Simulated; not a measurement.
# O6CoReSr2, revPBE +U: a self-consistent calculation at fixed positions

Program: an electronic-structure code (development build), plane waves with its own PAW datasets. The cell matches entry 4031263 of the Crystallography Open Database, at 1.021 times its volume per atom.

## Input

Lengths are in Å, energies in eV and positions fractional. Keys for the starting density, mixing and convergence are left out.

```yaml
crystal:
  lattice:
    - [0.0, 5.601127, 0.0]
    - [5.601127, 0.0, 0.0]
    - [2.800563, 2.800563, -4.002977]
  atoms:
    - { symbol: O, position: [0.2282, 0.2897, 0.0] }
    - { symbol: O, position: [0.2897, 0.7718, 0.0] }
    - { symbol: O, position: [0.7718, 0.7103, 0.0] }
    - { symbol: O, position: [0.7103, 0.2282, 0.0] }
    - { symbol: Co, position: [0.0, 0.0, 0.0], spin: 3.0 }
    - { symbol: Re, position: [0.5, 0.5, 0.0], spin: 2.0 }
    - { symbol: Sr, position: [0.75, 0.25, 0.5] }
    - { symbol: Sr, position: [0.25, 0.75, 0.5] }
    - { symbol: O, position: [0.2575, 0.2575, 0.485] }
    - { symbol: O, position: [0.7425, 0.7425, 0.515] }
kpoints:
  mp_grid: { grid: [4, 4, 5], shift: [0.5, 0.5, 0.0] }
magnetization:
  spin_polarized: true
scf:
  occupations: { method: fermi_dirac }
hamiltonian:
  pseudopotentials: { kind: paw }
  xc: revpbe
  hubbard:
    projectors: all-electron-ortho-atomic
    sites:
      - { species: Co, l: d, u_eff: 2.53 }
      - { species: Re, l: d, u_eff: 1.63 }
    double_counting: amf
basis:
  ecutwfc: 420
```

## Result

- Free energy: -26523.6386 eV per cell, -2652.3639 eV per atom (its zero depends on the PAW datasets)
- Energy extrapolated to zero smearing: -26523.5868 eV per cell
- Valence electrons: 88
- k-points at the start of the run: 40
- Spin: collinear
- Total spin moment of the cell: about 2.0 μB

Electrons near each atom are the smooth valence density's integral over a sphere (radii in Å: O 0.95, Co 1.39, Re 1.40, Sr 1.40). The spheres may overlap, only waves up to 11 Å⁻¹ are summed, and the values aren't ionic charges. The spin moments are the program's own, from other spheres that don't overlap.

| Atom | Electrons | Spin moment, μB |
|---|---|---|
| O 1 | 5.74 | 0.04 |
| O 2 | 5.74 | 0.02 |
| O 3 | 5.74 | 0.04 |
| O 4 | 5.74 | 0.02 |
| Co 5 | 16.63 | 0.95 |
| Re 6 | 14.61 | 0.41 |
| Sr 7 | 8.03 | 0.00 |
| Sr 8 | 8.03 | 0.00 |
| O 9 | 5.73 | 0.05 |
| O 10 | 5.73 | 0.05 |

Long-wave Fourier components of the smooth valence density, as its integral over the cell times exp(-iG·r), in electrons:

| h k l | d, Å | Re | Im |
|---|---|---|---|
| 0 1 0 | 4.589 | 1.83 | 0.00 |
| 0 1 1 | 4.589 | 1.83 | 0.00 |
| 1 0 0 | 4.589 | 1.85 | 0.00 |
| 1 0 1 | 4.589 | 1.83 | 0.00 |
| 0 0 1 | 4.003 | 22.3 | 0.00 |
| 1 1 1 | 3.961 | 21.4 | 0.00 |
| 1 -1 0 | 3.961 | 21.5 | 0.00 |
| 1 1 0 | 2.815 | 18.9 | 0.00 |
| 1 1 2 | 2.815 | 18.9 | 0.00 |
| 1 -1 1 | 2.815 | 18.9 | 0.00 |
| 1 -1 -1 | 2.815 | 18.9 | 0.00 |
| 0 2 1 | 2.801 | 20.8 | 0.00 |
| 2 0 1 | 2.801 | 20.8 | 0.00 |
| 0 1 2 | 2.409 | 5.09 | 0.00 |

This state isn't known to be the ground state.
